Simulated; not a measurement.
# Ag8Te4, a composed functional: a self-consistent calculation at fixed positions

Program: an electronic-structure code (development build), plane waves with its own PAW datasets. The cell matches entry 9008420 of the Crystallography Open Database, at 1.005 times its volume per atom.

## Input

Lengths are in Å, energies in eV and positions fractional. Keys for the starting density, mixing and convergence are left out.

```yaml
crystal:
  lattice:
    - [8.1746484, 0.0, 0.0]
    - [0.0, 4.47365085, 0.0]
    - [-5.04571398, 0.0, 7.4377121]
  atoms:
    - { symbol: Ag, position: [0.019, 0.1496, 0.3714] }
    - { symbol: Ag, position: [0.981, 0.6496, 0.1286] }
    - { symbol: Ag, position: [0.981, 0.8504, 0.6286] }
    - { symbol: Ag, position: [0.019, 0.3504, 0.8714] }
    - { symbol: Ag, position: [0.3327, 0.8404, 0.9967] }
    - { symbol: Ag, position: [0.6673, 0.3404, 0.5033] }
    - { symbol: Ag, position: [0.6673, 0.1596, 0.0033] }
    - { symbol: Ag, position: [0.3327, 0.6596, 0.4967] }
    - { symbol: Te, position: [0.2712, 0.1601, 0.2425] }
    - { symbol: Te, position: [0.7288, 0.6601, 0.2575] }
    - { symbol: Te, position: [0.7288, 0.8399, 0.7575] }
    - { symbol: Te, position: [0.2712, 0.3399, 0.7425] }
kpoints:
  mp_grid: { grid: [3, 4, 3], shift: [0.0, 0.5, 0.5] }
magnetization:
  spin_polarized: false
scf:
  occupations: { method: gaussian, width: 0.077 }
  lower_state_search: "off"
hamiltonian:
  pseudopotentials: { kind: paw }
  xc: { exchange: { rpw86: 0.79, pbe: 0.21 }, correlation: pbesol }
basis:
  ecutwfc: 420
```

## Result

- Free energy: -89209.5480 eV per cell, -7434.1290 eV per atom (its zero depends on the PAW datasets)
- Energy extrapolated to zero smearing: -89209.5480 eV per cell
- Valence electrons: 216
- k-points at the start of the run: 10
- Spin: not polarised

Electrons near each atom are the smooth valence density's integral over a sphere (radii in Å: Ag 1.40, Te 1.40). The spheres may overlap, only waves up to 11 Å⁻¹ are summed, and the values aren't ionic charges.

| Atom | Electrons |
|---|---|
| Ag 1 | 18.07 |
| Ag 2 | 18.07 |
| Ag 3 | 18.07 |
| Ag 4 | 18.07 |
| Ag 5 | 18.01 |
| Ag 6 | 18.01 |
| Ag 7 | 18.01 |
| Ag 8 | 18.01 |
| Te 9 | 14.13 |
| Te 10 | 14.13 |
| Te 11 | 14.13 |
| Te 12 | 14.13 |

Long-wave Fourier components of the smooth valence density, as its integral over the cell times exp(-iG·r), in electrons:

| h k l | d, Å | Re | Im |
|---|---|---|---|
| 1 0 0 | 6.765 | 26.9 | 0.00 |
| 1 0 -2 | 4.493 | -32.4 | 0.00 |
| 1 1 -1 | 3.847 | -13.2 | 0.00 |
| 1 -1 -1 | 3.847 | -13.2 | 0.00 |
| 0 1 1 | 3.834 | 8.75 | 0.00 |
| 0 1 -1 | 3.834 | 8.75 | 0.00 |
| 2 0 -2 | 3.768 | -1.82 | 0.00 |
| 1 1 0 | 3.732 | -0.38 | 0.00 |
| 1 -1 0 | 3.732 | 0.38 | 0.00 |
| 0 0 2 | 3.719 | 10.9 | 0.00 |
| 2 0 0 | 3.382 | -14.5 | 0.00 |
| 1 1 -2 | 3.170 | 28.0 | 0.00 |
| 1 -1 -2 | 3.170 | -28.0 | 0.00 |
| 2 1 -1 | 3.004 | -34.4 | 0.00 |

This state isn't known to be the ground state.
